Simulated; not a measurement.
# AgNMn3, r2SCAN +U: a self-consistent calculation at fixed positions

Program: an electronic-structure code (development build), plane waves with its own PAW datasets. The cell matches entry 1509463 of the Crystallography Open Database, at 1.000 times its volume per atom.

## Input

Lengths are in Å, energies in eV and positions fractional. Keys for the starting density, mixing and convergence are left out.

```yaml
crystal:
  lattice:
    - [4.01941814, 0.0, 0.0]
    - [0.0, 4.01941814, 0.0]
    - [0.0, 0.0, 4.01941814]
  atoms:
    - { symbol: Ag, position: [0.0, 0.0, 0.0] }
    - { symbol: "N", position: [0.5, 0.5, 0.5] }
    - { symbol: Mn, position: [0.0, 0.5, 0.5], spin: 4.5 }
    - { symbol: Mn, position: [0.5, 0.0, 0.5], spin: -4.5 }
    - { symbol: Mn, position: [0.5, 0.5, 0.0], spin: 4.5 }
kpoints:
  mp_grid: { grid: [5, 5, 5], shift: [0.0, 0.0, 0.0] }
magnetization:
  spin_polarized: true
scf:
  occupations: { method: fermi_dirac, width: 0.0252 }
hamiltonian:
  pseudopotentials: { kind: paw }
  xc: r2scan
  hubbard:
    projectors: all-electron-ortho-atomic
    sites: [{ species: Mn, l: d, u_eff: 6.74 }]
basis:
  ecutwfc: 500
```

## Result

- Free energy: -19695.8873 eV per cell, -3939.1775 eV per atom (its zero depends on the PAW datasets)
- Energy extrapolated to zero smearing: -19695.8845 eV per cell
- Valence electrons: 69
- k-points at the start of the run: 18
- Spin: collinear
- Total spin moment of the cell: about 4.4 μB

Electrons near each atom are the smooth valence density's integral over a sphere (radii in Å: Ag 1.40, N 1.02, Mn 1.40). The spheres may overlap, only waves up to 11 Å⁻¹ are summed, and the values aren't ionic charges. The spin moments are the program's own, from other spheres that don't overlap.

| Atom | Electrons | Spin moment, μB |
|---|---|---|
| Ag 1 | 18.36 | 0.00 |
| N 2 | 5.23 | -0.05 |
| Mn 3 | 14.51 | 3.92 |
| Mn 4 | 14.53 | -3.89 |
| Mn 5 | 14.51 | 3.92 |

Long-wave Fourier components of the smooth valence density, as its integral over the cell times exp(-iG·r), in electrons:

| h k l | d, Å | Re | Im |
|---|---|---|---|
| 0 0 1 | 4.019 | -1.03 | 0.00 |
| 0 1 0 | 4.019 | -0.97 | 0.00 |
| 1 0 0 | 4.019 | -1.03 | 0.00 |
| 0 1 1 | 2.842 | 5.48 | 0.00 |
| 0 1 -1 | 2.842 | 5.48 | 0.00 |
| 1 0 1 | 2.842 | 5.46 | 0.00 |
| 1 0 -1 | 2.842 | 5.46 | 0.00 |
| 1 1 0 | 2.842 | 5.48 | 0.00 |
| 1 -1 0 | 2.842 | 5.48 | 0.00 |
| 1 1 1 | 2.321 | 33.1 | 0.00 |
| 1 1 -1 | 2.321 | 33.1 | 0.00 |
| 1 -1 1 | 2.321 | 33.1 | 0.00 |
| 1 -1 -1 | 2.321 | 33.1 | 0.00 |
| 0 0 2 | 2.010 | 33.3 | 0.00 |

This state isn't known to be the ground state.
